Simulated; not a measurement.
# Mn2Ir2, PBE: a self-consistent calculation at fixed positions

Program: an electronic-structure code (development build), plane waves with its own PAW datasets. The cell matches entry 1537920 of the Crystallography Open Database, at 1.019 times its volume per atom.

## Input

Lengths are in Å, energies in eV and positions fractional. Keys for the starting density, mixing and convergence are left out.

```yaml
crystal:
  lattice:
    - [3.878742, 0.0, 0.0]
    - [0.0, 3.878742, 0.0]
    - [0.0, 0.0, 3.665436]
  atoms:
    - { symbol: Mn, position: [0.0, 0.5, 0.5] }
    - { symbol: Mn, position: [0.5, 0.0, 0.5] }
    - { symbol: Ir, position: [0.0, 0.0, 0.0] }
    - { symbol: Ir, position: [0.5, 0.5, 0.0] }
kpoints:
  mp_grid: { grid: [5, 5, 5], shift: [0.0, 0.0, 0.0] }
magnetization:
  spin_polarized: false
scf:
  occupations: { method: fermi_dirac }
  lower_state_search: "off"
hamiltonian:
  pseudopotentials: { kind: paw }
  xc: pbe
basis:
  ecutwfc: 420
```

## Result

- Free energy: -31668.4547 eV per cell, -7917.1137 eV per atom (its zero depends on the PAW datasets)
- Energy extrapolated to zero smearing: -31668.3271 eV per cell
- Valence electrons: 64
- k-points at the start of the run: 18
- Spin: not polarised

Electrons near each atom are the smooth valence density's integral over a sphere (radii in Å: Mn 1.40, Ir 1.40). The spheres may overlap, only waves up to 11 Å⁻¹ are summed, and the values aren't ionic charges.

| Atom | Electrons |
|---|---|
| Mn 1 | 14.75 |
| Mn 2 | 14.75 |
| Ir 3 | 16.06 |
| Ir 4 | 16.06 |

Long-wave Fourier components of the smooth valence density, as its integral over the cell times exp(-iG·r), in electrons:

| h k l | d, Å | Re | Im |
|---|---|---|---|
| 0 0 1 | 3.665 | 0.23 | 0.00 |
| 1 1 0 | 2.743 | -1.55 | 0.00 |
| 1 -1 0 | 2.743 | -1.55 | 0.00 |
| 1 1 1 | 2.196 | 29.5 | 0.00 |
| 1 1 -1 | 2.196 | 29.5 | 0.00 |
| 1 -1 1 | 2.196 | 29.5 | 0.00 |
| 1 -1 -1 | 2.196 | 29.5 | 0.00 |
| 0 2 0 | 1.939 | 25.1 | 0.00 |
| 2 0 0 | 1.939 | 25.1 | 0.00 |
| 0 0 2 | 1.833 | 23.0 | 0.00 |
| 0 2 1 | 1.714 | -4.24 | 0.00 |
| 0 2 -1 | 1.714 | -4.24 | 0.00 |
| 2 0 1 | 1.714 | -4.24 | 0.00 |
| 2 0 -1 | 1.714 | -4.24 | 0.00 |

This state isn't known to be the ground state.
